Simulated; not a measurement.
# K2RhO2, ωPBEh: a self-consistent calculation at fixed positions

Program: an electronic-structure code (development build), plane waves with its own PAW datasets. The cell is a known structure type with other elements put in, at an estimated volume. It was generated, and needn't be a real material.

## Input

Lengths are in Å, energies in eV and positions fractional. Keys for the starting density, mixing and convergence are left out.

```yaml
crystal:
  lattice:
    - [0.0, 3.985094, 0.0]
    - [3.985094, 0.0, 0.0]
    - [1.992547, 1.992547, -6.471645]
  atoms:
    - { symbol: K, position: [0.6574, 0.6574, 0.6852] }
    - { symbol: K, position: [0.3426, 0.3426, 0.3148] }
    - { symbol: Rh, position: [0.0, 0.0, 0.0], spin: 1.0 }
    - { symbol: O, position: [0.8686, 0.8686, 0.2628] }
    - { symbol: O, position: [0.1314, 0.1314, 0.7372] }
kpoints:
  mp_grid: { grid: [3, 3, 2], shift: [0, 0, 0] }
magnetization:
  spin_polarized: true
scf:
  occupations: { method: fermi_dirac, width: 0.0117 }
hamiltonian:
  pseudopotentials: { kind: paw }
  xc: wpbeh
basis:
  ecutwfc: 420
```

## Result

- Free energy: -10615.7083 eV per cell, -2123.1417 eV per atom (its zero depends on the PAW datasets)
- Energy extrapolated to zero smearing: -10615.7083 eV per cell
- Valence electrons: 47
- k-points at the start of the run: 8
- Spin: collinear
- Total spin moment of the cell: about 1.0 μB

Electrons near each atom are the smooth valence density's integral over a sphere (radii in Å: K 1.40, Rh 1.40, O 0.95). The spheres may overlap, only waves up to 11 Å⁻¹ are summed, and the values aren't ionic charges. The spin moments are the program's own, from other spheres that don't overlap.

| Atom | Electrons | Spin moment, μB |
|---|---|---|
| K 1 | 7.86 | 0.00 |
| K 2 | 7.86 | 0.00 |
| Rh 3 | 17.39 | 0.47 |
| O 4 | 5.78 | 0.13 |
| O 5 | 5.78 | 0.13 |

Long-wave Fourier components of the smooth valence density, as its integral over the cell times exp(-iG·r), in electrons:

| h k l | d, Å | Re | Im |
|---|---|---|---|
| 0 0 1 | 6.472 | 8.36 | 0.00 |
| 0 1 0 | 3.809 | 12.7 | 0.00 |
| 0 1 1 | 3.809 | 12.7 | 0.00 |
| 1 0 0 | 3.809 | 12.7 | 0.00 |
| 1 0 1 | 3.809 | 12.7 | 0.00 |
| 0 0 2 | 3.236 | -5.29 | 0.00 |
| 0 1 2 | 2.927 | 13.1 | 0.00 |
| 0 1 -1 | 2.927 | 13.1 | 0.00 |
| 1 0 2 | 2.927 | 13.1 | 0.00 |
| 1 0 -1 | 2.927 | 13.1 | 0.00 |
| 1 1 1 | 2.818 | 27.9 | 0.00 |
| 1 -1 0 | 2.818 | 28.2 | 0.00 |
| 1 1 0 | 2.584 | 4.81 | 0.00 |
| 1 1 2 | 2.584 | 4.81 | 0.00 |

This state isn't known to be the ground state.
